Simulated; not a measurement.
# W2C2, r2SCAN: a self-consistent calculation at fixed positions

Program: an electronic-structure code (development build), plane waves with its own PAW datasets. The cell is strained, with displaced atoms. It was generated, and needn't be a real material.

## Input

Lengths are in Å, energies in eV and positions fractional. Keys for the starting density, mixing and convergence are left out.

```yaml
crystal:
  lattice:
    - [1.382277, 2.418063, 0.011941]
    - [-1.405469, 2.431453, 0.010338]
    - [0.00313, 0.025112, 5.499551]
  atoms:
    - { symbol: W, position: [0.974583, 0.04451, 0.017138] }
    - { symbol: W, position: [0.993773, 0.095214, 0.504939] }
    - { symbol: C, position: [0.588993, 0.768502, 0.290418] }
    - { symbol: C, position: [0.637045, 0.715426, 0.739567] }
kpoints:
  mp_grid: { grid: [7, 7, 4], shift: [0.0, 0.0, 0.0] }
magnetization:
  spin_polarized: false
scf:
  occupations: { method: cold, width: 0.0381 }
  lower_state_search: "off"
hamiltonian:
  pseudopotentials: { kind: paw }
  xc: r2scan
basis:
  ecutwfc: 500
```

## Result

- Free energy: -21296.3598 eV per cell, -5324.0899 eV per atom (its zero depends on the PAW datasets)
- Energy extrapolated to zero smearing: -21296.3598 eV per cell
- Valence electrons: 36
- k-points at the start of the run: 99
- Spin: not polarised

Electrons near each atom are the smooth valence density's integral over a sphere (radii in Å: W 1.40, C 1.06). The spheres may overlap, only waves up to 11 Å⁻¹ are summed, and the values aren't ionic charges.

| Atom | Electrons |
|---|---|
| W 1 | 13.16 |
| W 2 | 14.00 |
| C 3 | 4.55 |
| C 4 | 4.33 |

Long-wave Fourier components of the smooth valence density, as its integral over the cell times exp(-iG·r), in electrons:

| h k l | d, Å | Re | Im |
|---|---|---|---|
| 0 0 1 | 5.499 | -1.17 | -0.76 |
| 0 0 2 | 2.750 | 9.06 | -1.04 |
| 0 1 0 | 2.427 | 9.72 | -1.07 |
| 1 1 0 | 2.425 | 7.97 | -6.51 |
| 1 0 0 | 2.407 | 8.10 | 3.35 |
| 1 1 1 | 2.226 | 0.97 | 2.07 |
| 0 1 1 | 2.223 | 0.51 | -0.06 |
| 0 1 -1 | 2.217 | 0.61 | 1.79 |
| 1 1 -1 | 2.211 | 0.83 | 2.77 |
| 1 0 1 | 2.209 | -0.04 | 0.18 |
| 1 0 -1 | 2.200 | 0.61 | 0.31 |
| 0 0 3 | 1.833 | 0.85 | -1.01 |
| 1 1 2 | 1.827 | 7.05 | -1.61 |
| 0 1 2 | 1.823 | 4.99 | -5.20 |

This state isn't known to be the ground state.
